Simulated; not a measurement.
# PbGeSc3, a composed functional: a self-consistent calculation at fixed positions

Program: an electronic-structure code (development build), plane waves with its own PAW datasets. The cell is a known structure type with other elements put in, at an estimated volume. It was generated, and needn't be a real material.

## Input

Lengths are in Å, energies in eV and positions fractional. Keys for the starting density, mixing and convergence are left out.

```yaml
crystal:
  lattice:
    - [4.772514, 0.0, 0.0]
    - [0.0, 4.772514, 0.0]
    - [0.0, 0.0, 4.772514]
  atoms:
    - { symbol: Pb, position: [0.0, 0.0, 0.0] }
    - { symbol: Ge, position: [0.5, 0.5, 0.5] }
    - { symbol: Sc, position: [0.0, 0.5, 0.5] }
    - { symbol: Sc, position: [0.5, 0.0, 0.5] }
    - { symbol: Sc, position: [0.5, 0.5, 0.0] }
kpoints:
  mp_grid: { grid: [2, 2, 2], shift: [0, 0, 0] }
magnetization:
  spin_polarized: false
scf:
  occupations: { method: fermi_dirac }
hamiltonian:
  pseudopotentials: { kind: paw }
  xc:
    exchange: pbe
    correlation: pbe
    exx: { coeff: 0.263, omega: 0.338 }
basis:
  ecutwfc: 420
```

## Result

The hybrid ran on the mesh above. Its free energy and density were then corrected to a 4×4×4 mesh, by adding the change that a PBE run showed between the two meshes.

- Free energy: -22615.4282 eV per cell, -4523.0856 eV per atom (its zero depends on the PAW datasets)
- Valence electrons: 61
- k-points at the start of the run: 4
- Spin: not polarised

Electrons near each atom are the smooth valence density's integral over a sphere (radii in Å: Pb 1.40, Ge 1.40, Sc 1.40). The spheres may overlap, only waves up to 11 Å⁻¹ are summed, and the values aren't ionic charges.

| Atom | Electrons |
|---|---|
| Pb 1 | 12.05 |
| Ge 2 | 13.99 |
| Sc 3 | 9.70 |
| Sc 4 | 9.70 |
| Sc 5 | 9.70 |

Long-wave Fourier components of the smooth valence density, as its integral over the cell times exp(-iG·r), in electrons:

| h k l | d, Å | Re | Im |
|---|---|---|---|
| 0 0 1 | 4.772 | -9.83 | 0.00 |
| 0 1 0 | 4.772 | -9.83 | 0.00 |
| 1 0 0 | 4.772 | -9.83 | 0.00 |
| 0 1 1 | 3.375 | 12.1 | 0.00 |
| 0 1 -1 | 3.375 | 12.1 | 0.00 |
| 1 0 1 | 3.375 | 12.1 | 0.00 |
| 1 0 -1 | 3.375 | 12.1 | 0.00 |
| 1 1 0 | 3.375 | 12.1 | 0.00 |
| 1 -1 0 | 3.375 | 12.1 | 0.00 |
| 1 1 1 | 2.755 | 15.0 | 0.00 |
| 1 1 -1 | 2.755 | 15.0 | 0.00 |
| 1 -1 1 | 2.755 | 15.0 | 0.00 |
| 1 -1 -1 | 2.755 | 15.0 | 0.00 |
| 0 0 2 | 2.386 | 29.0 | 0.00 |

This state isn't known to be the ground state.
